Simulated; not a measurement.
# Eu2Ge2I2S8, PBE: a self-consistent calculation at fixed positions

Program: an electronic-structure code (development build), plane waves with its own PAW datasets. The cell is a known structure type with other elements put in, then strained and with its atoms displaced. It was generated, and needn't be a real material.

## Input

Lengths are in Å, energies in eV and positions fractional. Keys for the starting density, mixing and convergence are left out.

```yaml
crystal:
  lattice:
    - [-10.691477, 0.077232, 0.030742]
    - [0.028647, -5.32458, 3.354749]
    - [-0.047905, 5.340857, 3.380503]
  atoms:
    - { symbol: Eu, position: [0.969349, 0.985711, 0.024509] }
    - { symbol: Eu, position: [0.512648, 0.012258, 0.976822] }
    - { symbol: Ge, position: [0.760193, 0.698512, 0.28604] }
    - { symbol: Ge, position: [0.253034, 0.285506, 0.713104] }
    - { symbol: I, position: [0.760059, 0.360813, 0.732457] }
    - { symbol: I, position: [0.250891, 0.736791, 0.346719] }
    - { symbol: S, position: [0.949589, 0.506205, 0.090477] }
    - { symbol: S, position: [0.059516, 0.043075, 0.550415] }
    - { symbol: S, position: [0.587464, 0.569062, 0.112319] }
    - { symbol: S, position: [0.419996, 0.071912, 0.526319] }
    - { symbol: S, position: [0.733735, 0.093029, 0.286311] }
    - { symbol: S, position: [0.262177, 0.274519, 0.096101] }
    - { symbol: S, position: [0.753625, 0.791886, 0.695907] }
    - { symbol: S, position: [0.240804, 0.680644, 0.777476] }
kpoints:
  mp_grid: { grid: [2, 3, 3], shift: [0.5, 0.0, 0.0] }
magnetization:
  spin_polarized: false
scf:
  occupations: { method: fermi_dirac }
  lower_state_search: "off"
hamiltonian:
  pseudopotentials: { kind: paw }
  xc: pbe
basis:
  ecutwfc: 420
```

## Result

- Free energy: -48356.7908 eV per cell, -3454.0565 eV per atom (its zero depends on the PAW datasets)
- Energy extrapolated to zero smearing: -48355.7958 eV per cell
- Valence electrons: 144
- k-points at the start of the run: 9
- Spin: not polarised

Electrons near each atom are the smooth valence density's integral over a sphere (radii in Å: Eu 1.40, Ge 1.40, I 1.40, S 1.32). The spheres may overlap, only waves up to 11 Å⁻¹ are summed, and the values aren't ionic charges.

| Atom | Electrons |
|---|---|
| Eu 1 | 14.57 |
| Eu 2 | 14.58 |
| Ge 3 | 13.04 |
| Ge 4 | 12.92 |
| I 5 | 15.00 |
| I 6 | 14.98 |
| S 7 | 5.18 |
| S 8 | 5.15 |
| S 9 | 5.36 |
| S 10 | 5.29 |
| S 11 | 5.28 |
| S 12 | 5.21 |
| S 13 | 5.23 |
| S 14 | 5.16 |

Long-wave Fourier components of the smooth valence density, as its integral over the cell times exp(-iG·r), in electrons:

| h k l | d, Å | Re | Im |
|---|---|---|---|
| 1 0 0 | 10.691 | 1.63 | 4.20 |
| 0 0 1 | 5.707 | 12.7 | 0.85 |
| 0 1 0 | 5.682 | 12.9 | 3.52 |
| 2 0 0 | 5.345 | -32.6 | 5.67 |
| 0 1 -1 | 5.332 | -21.5 | -1.85 |
| 1 0 1 | 5.061 | 3.52 | 7.54 |
| 1 -1 0 | 5.024 | 1.66 | -7.15 |
| 1 1 0 | 5.012 | -5.00 | -2.24 |
| 1 0 -1 | 5.008 | -3.51 | 11.6 |
| 1 -1 1 | 4.799 | 6.96 | 1.15 |
| 1 1 -1 | 4.745 | -10.1 | 8.55 |
| 2 0 1 | 3.926 | 32.4 | -4.20 |
| 2 -1 0 | 3.899 | 32.5 | 6.22 |
| 2 1 0 | 3.888 | 36.6 | -2.78 |

This state isn't known to be the ground state.
